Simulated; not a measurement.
# Pb2Ti2O6, r2SCAN +U: a self-consistent calculation at fixed positions

Program: an electronic-structure code (development build), plane waves with its own PAW datasets. The cell matches entry 2107521 of the Crystallography Open Database, at 1.013 times its volume per atom.

## Input

Lengths are in Å, energies in eV and positions fractional. Keys for the starting density, mixing and convergence are left out.

```yaml
crystal:
  lattice:
    - [3.91588027, 3.91588027, 0.0]
    - [3.91588027, -3.91588027, 0.0]
    - [0.0, 0.0, 4.16765273]
  atoms:
    - { symbol: Pb, position: [0.0, 0.0, 0.0] }
    - { symbol: Pb, position: [0.5, 0.5, 0.0] }
    - { symbol: Ti, position: [0.0, 0.5, 0.5382] }
    - { symbol: Ti, position: [0.5, 0.0, 0.5382] }
    - { symbol: O, position: [0.0, 0.5, 0.113] }
    - { symbol: O, position: [0.5, 0.0, 0.113] }
    - { symbol: O, position: [0.25, 0.25, 0.615] }
    - { symbol: O, position: [0.75, 0.75, 0.615] }
    - { symbol: O, position: [0.25, 0.75, 0.615] }
    - { symbol: O, position: [0.75, 0.25, 0.615] }
kpoints:
  mp_grid: { grid: [3, 3, 4], shift: [0.5, 0.5, 0.5] }
magnetization:
  spin_polarized: true
scf:
  occupations: { method: fermi_dirac }
hamiltonian:
  pseudopotentials: { kind: paw }
  xc: r2scan
  hubbard:
    projectors: all-electron-ortho-atomic
    sites: [{ species: Ti, l: d, u: 5.56, j: 0.53 }]
basis:
  ecutwfc: 500
```

## Result

- Free energy: -32263.4382 eV per cell, -3226.3438 eV per atom (its zero depends on the PAW datasets)
- Energy extrapolated to zero smearing: -32263.4382 eV per cell
- Valence electrons: 88
- k-points at the start of the run: 6
- Spin: collinear, with every site's spin moment under 0.01 μB

Electrons near each atom are the smooth valence density's integral over a sphere (radii in Å: Pb 1.40, Ti 1.40, O 0.95). The spheres may overlap, only waves up to 11 Å⁻¹ are summed, and the values aren't ionic charges.

| Atom | Electrons |
|---|---|
| Pb 1 | 11.82 |
| Pb 2 | 11.82 |
| Ti 3 | 11.82 |
| Ti 4 | 11.82 |
| O 5 | 5.76 |
| O 6 | 5.76 |
| O 7 | 5.77 |
| O 8 | 5.77 |
| O 9 | 5.77 |
| O 10 | 5.77 |

Long-wave Fourier components of the smooth valence density, as its integral over the cell times exp(-iG·r), in electrons:

| h k l | d, Å | Re | Im |
|---|---|---|---|
| 0 0 1 | 4.168 | -5.37 | 11.0 |
| 1 1 0 | 3.916 | -8.49 | 0.00 |
| 1 -1 0 | 3.916 | -8.49 | 0.00 |
| 1 1 1 | 2.854 | 20.7 | 2.49 |
| 1 1 -1 | 2.854 | 20.7 | -2.49 |
| 1 -1 1 | 2.854 | 20.7 | 2.49 |
| 1 -1 -1 | 2.854 | 20.7 | -2.49 |
| 0 2 0 | 2.769 | 18.3 | 0.00 |
| 2 0 0 | 2.769 | 18.3 | 0.00 |
| 0 2 1 | 2.306 | 16.5 | -11.9 |
| 0 2 -1 | 2.306 | 16.5 | 11.9 |
| 2 0 1 | 2.306 | 16.5 | -11.9 |
| 2 0 -1 | 2.306 | 16.5 | 11.9 |
| 0 0 2 | 2.084 | 20.6 | -24.0 |

This state isn't known to be the ground state.
